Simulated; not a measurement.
# Nb2S2C, BLYP: a self-consistent calculation at fixed positions

Program: an electronic-structure code (development build), plane waves with its own PAW datasets. The cell is strained, with displaced atoms. It was generated, and needn't be a real material.

## Input

Lengths are in Å, energies in eV and positions fractional. Keys for the starting density, mixing and convergence are left out.

```yaml
crystal:
  lattice:
    - [3.328877, 0.029981, 0.090607]
    - [-1.638475, 2.852151, -0.011694]
    - [0.236899, 0.10147, 8.64652]
  atoms:
    - { symbol: Nb, position: [0.322665, 0.701507, 0.144731], spin: 1, spin_axis: [-0.12846, 0.30446, 0.94382] }
    - { symbol: Nb, position: [0.701799, 0.330887, 0.849649], spin: 1, spin_axis: [0.28121, -0.10491, -0.95389] }
    - { symbol: S, position: [0.293849, 0.693779, 0.662642] }
    - { symbol: S, position: [0.667069, 0.301962, 0.328526] }
    - { symbol: C, position: [0.966647, 0.042841, 0.001977] }
kpoints:
  mp_grid: { grid: [6, 6, 2], shift: [0.5, 0.0, 0.0] }
magnetization:
  noncollinear: true
  spin_orbit: false
scf:
  occupations: { method: fermi_dirac }
hamiltonian:
  pseudopotentials: { kind: paw }
  xc: blyp
basis:
  ecutwfc: 420
```

## Result

- Free energy: -11198.7067 eV per cell, -2239.7413 eV per atom (its zero depends on the PAW datasets)
- Energy extrapolated to zero smearing: -11198.6823 eV per cell
- Valence electrons: 42
- k-points at the start of the run: 36
- Spin: spinor wavefunctions, with every site's spin moment under 0.01 μB

Electrons near each atom are the smooth valence density's integral over a sphere (radii in Å: Nb 1.40, S 1.32, C 1.06). The spheres may overlap, only waves up to 11 Å⁻¹ are summed, and the values aren't ionic charges.

| Atom | Electrons |
|---|---|
| Nb 1 | 11.52 |
| Nb 2 | 11.53 |
| S 3 | 5.46 |
| S 4 | 5.46 |
| C 5 | 3.93 |

Long-wave Fourier components of the smooth valence density, as its integral over the cell times exp(-iG·r), in electrons:

| h k l | d, Å | Re | Im |
|---|---|---|---|
| 0 0 1 | 8.635 | 12.5 | 0.05 |
| 0 0 2 | 4.318 | -6.03 | -0.48 |
| 1 0 0 | 2.898 | -4.42 | 0.62 |
| 0 0 3 | 2.878 | -4.81 | -0.31 |
| 0 1 0 | 2.866 | -4.45 | -0.13 |
| 1 -1 0 | 2.855 | -10.6 | 0.46 |
| 1 0 1 | 2.797 | -5.20 | 1.90 |
| 1 -1 1 | 2.740 | 2.63 | 0.93 |
| 0 1 1 | 2.739 | 5.20 | -1.26 |
| 0 1 -1 | 2.702 | -5.13 | 0.78 |
| 1 0 -1 | 2.700 | 5.62 | -0.39 |
| 1 -1 -1 | 2.683 | -5.81 | 1.29 |
| 1 0 2 | 2.474 | -8.55 | 0.36 |
| 1 -1 2 | 2.421 | 13.8 | 1.86 |

This state isn't known to be the ground state.
